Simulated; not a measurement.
# SnTiPt, r2SCANh: a self-consistent calculation at fixed positions

Program: an electronic-structure code (development build), plane waves with its own PAW datasets. The cell is strained, with displaced atoms. It was generated, and needn't be a real material.

## Input

Lengths are in Å, energies in eV and positions fractional. Keys for the starting density, mixing and convergence are left out.

```yaml
crystal:
  lattice:
    - [0.160211, 2.959675, 3.02135]
    - [3.057352, 0.092269, 3.089292]
    - [3.071342, 3.041606, 0.078279]
  atoms:
    - { symbol: Sn, position: [0.454847, 0.445555, 0.570506] }
    - { symbol: Ti, position: [0.97721, 0.015523, 0.021054] }
    - { symbol: Pt, position: [0.207401, 0.264376, 0.275977] }
kpoints:
  mp_grid: { grid: [4, 3, 3], shift: [0, 0, 0] }
magnetization:
  spin_polarized: false
scf:
  occupations: { method: gaussian, width: 0.0333 }
hamiltonian:
  pseudopotentials: { kind: paw }
  xc: r2scanh
basis:
  ecutwfc: 500
```

## Result

The hybrid ran on the mesh above. Its free energy and density were then corrected to a 5×5×5 mesh, by adding the change that an r2SCAN run showed between the two meshes.

- Free energy: -21079.8567 eV per cell, -7026.6189 eV per atom (its zero depends on the PAW datasets)
- Valence electrons: 44
- k-points at the start of the run: 19
- Spin: not polarised

Electrons near each atom are the smooth valence density's integral over a sphere (radii in Å: Sn 1.40, Ti 1.40, Pt 1.40). The spheres may overlap, only waves up to 11 Å⁻¹ are summed, and the values aren't ionic charges.

| Atom | Electrons |
|---|---|
| Sn 1 | 12.77 |
| Ti 2 | 11.07 |
| Pt 3 | 17.61 |

Long-wave Fourier components of the smooth valence density, as the integral over the cell of the density times exp(-iG·r), in electrons:

| h k l | d, Å | Re | Im |
|---|---|---|---|
| 1 1 1 | 3.573 | -1.20 | 10.1 |
| 0 0 1 | 3.453 | -2.27 | -9.23 |
| 0 1 0 | 3.427 | -1.72 | -16.0 |
| 1 0 0 | 3.326 | 2.38 | -12.9 |
| 1 1 0 | 3.014 | 3.14 | 3.19 |
| 0 1 1 | 2.978 | 4.62 | 0.25 |
| 1 0 1 | 2.951 | 4.44 | -2.31 |
| 1 2 1 | 2.171 | 17.4 | 1.38 |
| 1 1 2 | 2.160 | 17.8 | -3.68 |
| 2 1 1 | 2.110 | 16.7 | 4.71 |
| 0 1 -1 | 2.107 | 15.9 | 4.62 |
| 1 0 -1 | 2.068 | 14.9 | 7.75 |
| 1 -1 0 | 2.037 | 16.2 | 3.12 |
| 1 2 2 | 1.851 | -1.83 | -6.96 |

This state isn't known to be the ground state.
